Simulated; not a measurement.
# C2Cl2O4Pb2, r2SCAN: a self-consistent calculation at fixed positions

Program: an electronic-structure code (development build), plane waves with its own PAW datasets. The cell is a slab in vacuum. It was generated, and needn't be a real material.

## Input

Lengths are in Å, energies in eV and positions fractional. Keys for the starting density, mixing and convergence are left out.

```yaml
crystal:
  lattice:
    - [4.159847, 0.0, 0.0]
    - [-0.66271, -10.546329, 0.0]
    - [0.0, 0.0, 11.794994]
  atoms:
    - { symbol: C, position: [0.382727, 0.392186, 0.210747] }
    - { symbol: C, position: [0.605337, 0.436304, 0.116554] }
    - { symbol: Cl, position: [0.231, 0.95325, 0.283813] }
    - { symbol: Cl, position: [0.688936, 0.8645, 0.036693] }
    - { symbol: O, position: [0.337438, 0.271026, 0.215582] }
    - { symbol: O, position: [0.220058, 0.474322, 0.253869] }
    - { symbol: O, position: [0.669384, 0.557136, 0.103407] }
    - { symbol: O, position: [0.763958, 0.356817, 0.056078] }
    - { symbol: Pb, position: [0.755748, 0.140396, 0.15285] }
    - { symbol: Pb, position: [0.219192, 0.683555, 0.160087] }
kpoints:
  mp_grid: { grid: [4, 2, 1], shift: [0.0, 0.0, 0.0] }
magnetization:
  spin_polarized: false
scf:
  occupations: { method: fermi_dirac }
  lower_state_search: "off"
hamiltonian:
  pseudopotentials: { kind: paw }
  xc: r2scan
basis:
  ecutwfc: 500
```

## Result

- Free energy: -28786.7276 eV per cell, -2878.6728 eV per atom (its zero depends on the PAW datasets)
- Energy extrapolated to zero smearing: -28786.7276 eV per cell
- Valence electrons: 74
- k-points at the start of the run: 6
- Spin: not polarised

Electrons near each atom are the smooth valence density's integral over a sphere (radii in Å: C 1.06, Cl 1.28, O 0.95, Pb 1.40). The spheres may overlap, only waves up to 11 Å⁻¹ are summed, and the values aren't ionic charges.

| Atom | Electrons |
|---|---|
| C 1 | 5.61 |
| C 2 | 5.29 |
| Cl 3 | 6.13 |
| Cl 4 | 6.15 |
| O 5 | 5.94 |
| O 6 | 5.98 |
| O 7 | 5.91 |
| O 8 | 5.85 |
| Pb 9 | 11.68 |
| Pb 10 | 11.70 |

Long-wave Fourier components of the smooth valence density, as its integral over the cell times exp(-iG·r), in electrons:

| h k l | d, Å | Re | Im |
|---|---|---|---|
| 0 0 1 | 11.795 | 34.8 | -53.5 |
| 0 1 0 | 10.546 | -8.19 | -4.21 |
| 0 1 1 | 7.862 | -11.6 | 6.14 |
| 0 1 -1 | 7.862 | -0.93 | -7.01 |
| 0 0 2 | 5.897 | -16.2 | -36.9 |
| 0 2 0 | 5.273 | 0.47 | 0.78 |
| 0 1 2 | 5.147 | -1.16 | 14.9 |
| 0 1 -2 | 5.147 | 4.70 | -3.64 |
| 0 2 1 | 4.814 | -7.59 | -1.44 |
| 0 2 -1 | 4.814 | -0.53 | 0.52 |
| 1 0 0 | 4.152 | -7.03 | -0.10 |
| 1 -1 0 | 3.948 | -6.51 | 2.46 |
| 0 0 3 | 3.932 | -17.3 | -2.98 |
| 0 2 2 | 3.931 | -11.7 | 12.5 |

This state isn't known to be the ground state.
